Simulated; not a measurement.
# Ir4B4Cu4, a composed functional: a self-consistent calculation at fixed positions

Program: an electronic-structure code (development build), plane waves with its own PAW datasets. The cell is disordered. It was generated, and needn't be a real material.

## Input

Lengths are in Å, energies in eV and positions fractional. Keys for the starting density, mixing and convergence are left out.

```yaml
crystal:
  lattice:
    - [5.447288, -0.390708, 0.223701]
    - [0.953952, 4.818187, -0.675003]
    - [0.471066, 3.006739, 5.140543]
  atoms:
    - { symbol: Ir, position: [0.428374, 0.391051, 0.501049] }
    - { symbol: Ir, position: [0.276265, 0.069566, 0.928659] }
    - { symbol: Ir, position: [0.873917, 0.965543, 0.183257] }
    - { symbol: Ir, position: [0.256179, 0.009058, 0.376518] }
    - { symbol: B, position: [0.631977, 0.885277, 0.510123] }
    - { symbol: B, position: [0.008536, 0.058725, 0.671191] }
    - { symbol: B, position: [0.796899, 0.545854, 0.484207] }
    - { symbol: B, position: [0.931911, 0.357322, 0.790268] }
    - { symbol: Cu, position: [0.53127, 0.367454, 0.090585] }
    - { symbol: Cu, position: [0.213764, 0.627141, 0.794871] }
    - { symbol: Cu, position: [0.963911, 0.458452, 0.175502] }
    - { symbol: Cu, position: [0.69681, 0.837993, 0.871314] }
kpoints:
  mp_grid: { grid: [4, 4, 3], shift: [0.0, 0.0, 0.0] }
magnetization:
  spin_polarized: false
scf:
  occupations: { method: fermi_dirac }
  lower_state_search: "off"
hamiltonian:
  pseudopotentials: { kind: paw }
  xc: { exchange: { slater: 0.47, pbe: 0.53 }, correlation: vwn5 }
basis:
  ecutwfc: 420
```

## Result

- Free energy: -74476.4358 eV per cell, -6206.3697 eV per atom (its zero depends on the PAW datasets)
- Energy extrapolated to zero smearing: -74476.3191 eV per cell
- Valence electrons: 156
- k-points at the start of the run: 26
- Spin: not polarised

Electrons near each atom are the smooth valence density's integral over a sphere (radii in Å: Ir 1.40, B 1.15, Cu 1.40). The spheres may overlap, only waves up to 11 Å⁻¹ are summed, and the values aren't ionic charges.

| Atom | Electrons |
|---|---|
| Ir 1 | 16.00 |
| Ir 2 | 16.28 |
| Ir 3 | 16.32 |
| Ir 4 | 16.34 |
| B 5 | 2.79 |
| B 6 | 2.83 |
| B 7 | 2.92 |
| B 8 | 2.84 |
| Cu 9 | 18.90 |
| Cu 10 | 19.02 |
| Cu 11 | 18.91 |
| Cu 12 | 18.94 |

Long-wave Fourier components of the smooth valence density, as its integral over the cell times exp(-iG·r), in electrons:

| h k l | d, Å | Re | Im |
|---|---|---|---|
| 0 0 1 | 5.505 | 28.2 | -8.20 |
| 1 0 0 | 5.425 | -4.06 | -12.8 |
| 0 1 0 | 4.551 | -2.16 | -2.80 |
| 0 1 1 | 4.437 | -23.3 | 4.26 |
| 1 0 1 | 3.935 | 17.6 | 3.04 |
| 1 0 -1 | 3.797 | -8.66 | 25.1 |
| 1 1 0 | 3.660 | -6.16 | 14.3 |
| 1 1 1 | 3.657 | -19.2 | 0.65 |
| 1 -1 0 | 3.335 | 12.2 | -9.80 |
| 1 -1 -1 | 3.248 | 18.9 | 6.12 |
| 0 1 -1 | 2.991 | 23.2 | 0.99 |
| 0 1 2 | 2.895 | -21.0 | 10.7 |
| 0 0 2 | 2.752 | -5.49 | 6.44 |
| 2 0 0 | 2.712 | -9.20 | 5.76 |

This state isn't known to be the ground state.
